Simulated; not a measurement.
# Ir6Mo2, PBE with spin-orbit coupling: a self-consistent calculation at fixed positions

Program: an electronic-structure code (development build), plane waves with its own PAW datasets. The cell is strained, with displaced atoms. It was generated, and needn't be a real material.

## Input

Lengths are in Å, energies in eV and positions fractional. Keys for the starting density, mixing and convergence are left out.

```yaml
crystal:
  lattice:
    - [2.752693, 4.647867, -0.063813]
    - [-2.700784, 4.617898, -0.034614]
    - [-0.023334, -0.045414, 4.295488]
  atoms:
    - { symbol: Ir, position: [0.832734, 0.828949, 0.271829] }
    - { symbol: Ir, position: [0.178443, 0.66745, 0.760654] }
    - { symbol: Ir, position: [0.292656, 0.928782, 0.208869] }
    - { symbol: Ir, position: [0.173836, 0.182928, 0.742545] }
    - { symbol: Ir, position: [0.829403, 0.288546, 0.271786] }
    - { symbol: Ir, position: [0.707296, 0.145422, 0.737779] }
    - { symbol: Mo, position: [0.339253, 0.317673, 0.270103] }
    - { symbol: Mo, position: [0.645234, 0.692656, 0.761623] }
kpoints:
  mp_grid: { grid: [4, 4, 4], shift: [0.5, 0.5, 0.0] }
magnetization:
  noncollinear: true
  spin_orbit: true
scf:
  occupations: { method: fermi_dirac }
hamiltonian:
  pseudopotentials: { kind: paw_fr }
  xc: pbe
basis:
  ecutwfc: 420
```

## Result

- Free energy: -81714.3715 eV per cell, -10214.2964 eV per atom (its zero depends on the PAW datasets)
- Energy extrapolated to zero smearing: -81714.2803 eV per cell
- Valence electrons: 130
- k-points at the start of the run: 32
- Spin: spinor wavefunctions, with every site's spin moment under 0.01 μB

Electrons near each atom are the smooth valence density's integral over a sphere (radii in Å: Ir 1.40, Mo 1.40). The spheres may overlap, only waves up to 11 Å⁻¹ are summed, and the values aren't ionic charges.

| Atom | Electrons |
|---|---|
| Ir 1 | 16.54 |
| Ir 2 | 16.40 |
| Ir 3 | 16.98 |
| Ir 4 | 16.76 |
| Ir 5 | 16.78 |
| Ir 6 | 16.67 |
| Mo 7 | 13.47 |
| Mo 8 | 13.04 |

Long-wave Fourier components of the smooth valence density, as its integral over the cell times exp(-iG·r), in electrons:

| h k l | d, Å | Re | Im |
|---|---|---|---|
| 1 0 0 | 4.722 | 5.71 | -1.18 |
| 0 1 0 | 4.677 | 14.1 | -6.38 |
| 1 1 0 | 4.632 | 0.99 | 0.25 |
| 0 0 1 | 4.295 | -1.52 | 0.63 |
| 1 0 -1 | 3.209 | -5.38 | -3.24 |
| 1 1 -1 | 3.183 | 3.89 | -5.90 |
| 0 1 -1 | 3.166 | 4.11 | 10.1 |
| 0 1 1 | 3.161 | -1.62 | -1.13 |
| 1 0 1 | 3.146 | 2.05 | -6.17 |
| 1 1 1 | 3.117 | -2.55 | -1.99 |
| 1 -1 0 | 2.727 | -0.37 | 0.92 |
| 2 1 0 | 2.700 | -3.85 | 7.91 |
| 1 2 0 | 2.675 | -6.15 | -9.72 |
| 2 0 0 | 2.361 | -33.4 | 0.39 |

This state isn't known to be the ground state.
